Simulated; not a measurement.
# Ti2O2Br2NaPS2, r2SCAN +U: a self-consistent calculation at fixed positions

Program: an electronic-structure code (development build), plane waves with its own PAW datasets. The cell is a stack of two films. It was generated, and needn't be a real material.

## Input

Lengths are in Å, energies in eV and positions fractional. Keys for the starting density, mixing and convergence are left out.

```yaml
crystal:
  lattice:
    - [8.133109, 0.064762, 0.070982]
    - [-0.028259, -3.629252, -0.040086]
    - [0.063016, 0.081551, 7.553574]
  atoms:
    - { symbol: Ti, position: [0.281033, 0.725441, 0.412813], spin: 1.0 }
    - { symbol: Ti, position: [0.067823, 0.19218, 0.135846], spin: -1.0 }
    - { symbol: O, position: [0.110334, 0.206519, 0.396703], spin: 0.0 }
    - { symbol: O, position: [0.216213, 0.707912, 0.14201], spin: 0.0 }
    - { symbol: Br, position: [0.501177, 0.159885, 0.389635], spin: 0.0 }
    - { symbol: Br, position: [0.852064, 0.69804, 0.12252], spin: 0.0 }
    - { symbol: Na, position: [0.605556, 0.353681, 0.78786], spin: 0.0 }
    - { symbol: P, position: [0.082923, 0.348233, 0.789903], spin: 0.0 }
    - { symbol: S, position: [0.875988, 0.836575, 0.809146], spin: 0.0 }
    - { symbol: S, position: [0.308116, 0.845708, 0.770005], spin: 0.0 }
kpoints:
  mp_grid: { grid: [3, 5, 3], shift: [0.5, 0.0, 0.5] }
magnetization:
  spin_polarized: true
scf:
  occupations: { method: methfessel_paxton, width: 0.0348 }
hamiltonian:
  pseudopotentials: { kind: paw }
  xc: r2scan
  hubbard:
    projectors: all-electron-ortho-atomic
    sites: [{ species: Ti, l: d, u_eff: 4.88 }]
basis:
  ecutwfc: 500
```

## Result

- Free energy: -15790.8392 eV per cell, -1579.0839 eV per atom (its zero depends on the PAW datasets)
- Energy extrapolated to zero smearing: -15790.8392 eV per cell
- Valence electrons: 76
- k-points at the start of the run: 23
- Spin: collinear
- Total spin moment of the cell: about 0.0 μB

Electrons near each atom are the smooth valence density's integral over a sphere (radii in Å: Ti 1.40, O 0.95, Br 1.40, Na 1.40, P 1.39, S 1.32). The spheres may overlap, only waves up to 11 Å⁻¹ are summed, and the values aren't ionic charges. The spin moments are the program's own, from other spheres that don't overlap.

| Atom | Electrons | Spin moment, μB |
|---|---|---|
| Ti 1 | 10.63 | 0.79 |
| Ti 2 | 10.89 | -0.75 |
| O 3 | 5.64 | -0.01 |
| O 4 | 5.66 | -0.03 |
| Br 5 | 6.25 | -0.01 |
| Br 6 | 6.26 | 0.12 |
| Na 7 | 8.18 | 0.00 |
| P 8 | 4.15 | -0.18 |
| S 9 | 5.26 | 0.20 |
| S 10 | 5.22 | -0.07 |

Long-wave Fourier components of the smooth valence density, as its integral over the cell times exp(-iG·r), in electrons:

| h k l | d, Å | Re | Im |
|---|---|---|---|
| 1 0 0 | 8.132 | 10.0 | -18.0 |
| 0 0 1 | 7.551 | 2.09 | -7.63 |
| 1 0 1 | 5.580 | -1.63 | -0.40 |
| 1 0 -1 | 5.488 | 24.7 | 18.9 |
| 2 0 0 | 4.066 | -2.62 | -9.49 |
| 0 0 2 | 3.776 | -10.8 | 6.79 |
| 0 1 0 | 3.628 | 0.65 | -1.13 |
| 2 0 1 | 3.605 | 0.94 | -0.52 |
| 2 0 -1 | 3.555 | 4.79 | -3.46 |
| 1 0 2 | 3.447 | 3.84 | -16.4 |
| 1 0 -2 | 3.403 | -1.06 | 7.14 |
| 1 -1 0 | 3.333 | -2.97 | -0.82 |
| 0 1 -1 | 3.298 | -3.58 | 3.22 |
| 1 1 0 | 3.295 | 10.3 | -5.12 |

This state isn't known to be the ground state.
